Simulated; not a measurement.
# Tm4InGe4Ni2, PBE: a self-consistent calculation at fixed positions

Program: an electronic-structure code (development build), plane waves with its own PAW datasets. The cell is strained, with displaced atoms. It was generated, and needn't be a real material.

## Input

Lengths are in Å, energies in eV and positions fractional. Keys for the starting density, mixing and convergence are left out.

```yaml
crystal:
  lattice:
    - [-0.025479, 4.202353, 0.013218]
    - [7.492397, -2.147723, -0.258574]
    - [2.383086, -0.034328, -6.757381]
  atoms:
    - { symbol: Tm, position: [0.405596, 0.821674, 0.383785] }
    - { symbol: Tm, position: [0.583431, 0.176211, 0.629105] }
    - { symbol: Tm, position: [0.341595, 0.698324, 0.933584] }
    - { symbol: Tm, position: [0.658626, 0.305057, 0.067017] }
    - { symbol: In, position: [0.000998, 0.993945, 0.99911] }
    - { symbol: Ge, position: [0.217454, 0.4014, 0.734629] }
    - { symbol: Ge, position: [0.799344, 0.604846, 0.262505] }
    - { symbol: Ge, position: [0.064917, 0.13126, 0.332576] }
    - { symbol: Ge, position: [0.946279, 0.869733, 0.661276] }
    - { symbol: Ni, position: [0.214271, 0.43062, 0.373247] }
    - { symbol: Ni, position: [0.788828, 0.573407, 0.625182] }
kpoints:
  mp_grid: { grid: [5, 3, 3], shift: [0.5, 0.5, 0.5] }
magnetization:
  spin_polarized: false
scf:
  occupations: { method: fermi_dirac }
  lower_state_search: "off"
hamiltonian:
  pseudopotentials: { kind: paw }
  xc: pbe
basis:
  ecutwfc: 420
```

## Result

- Free energy: -86109.7254 eV per cell, -7828.1569 eV per atom (its zero depends on the PAW datasets)
- Energy extrapolated to zero smearing: -86108.9568 eV per cell
- Valence electrons: 197
- k-points at the start of the run: 23
- Spin: not polarised

Electrons near each atom are the smooth valence density's integral over a sphere (radii in Å: Tm 1.40, In 1.40, Ge 1.40, Ni 1.38). The spheres may overlap, only waves up to 11 Å⁻¹ are summed, and the values aren't ionic charges.

| Atom | Electrons |
|---|---|
| Tm 1 | 20.97 |
| Tm 2 | 20.96 |
| Tm 3 | 20.95 |
| Tm 4 | 20.94 |
| In 5 | 11.56 |
| Ge 6 | 13.17 |
| Ge 7 | 13.16 |
| Ge 8 | 13.23 |
| Ge 9 | 13.27 |
| Ni 10 | 17.78 |
| Ni 11 | 17.81 |

Long-wave Fourier components of the smooth valence density, as its integral over the cell times exp(-iG·r), in electrons:

| h k l | d, Å | Re | Im |
|---|---|---|---|
| 0 1 0 | 6.970 | -17.5 | 1.45 |
| 0 0 1 | 6.673 | -19.5 | 0.81 |
| 0 1 1 | 6.043 | -1.39 | -0.25 |
| 0 1 -1 | 4.128 | 1.59 | -1.67 |
| 1 -1 0 | 4.034 | -8.89 | -2.41 |
| 1 0 0 | 4.013 | -7.63 | -2.23 |
| 0 2 1 | 3.689 | -8.03 | 0.49 |
| 1 -1 -1 | 3.635 | -14.9 | 0.20 |
| 1 0 1 | 3.601 | -10.4 | -0.54 |
| 0 1 2 | 3.556 | -19.0 | 3.35 |
| 0 2 0 | 3.485 | -16.4 | 0.26 |
| 0 0 2 | 3.337 | 1.09 | -0.82 |
| 1 0 -1 | 3.297 | 4.31 | 3.51 |
| 1 -1 1 | 3.294 | 5.52 | -0.34 |

This state isn't known to be the ground state.
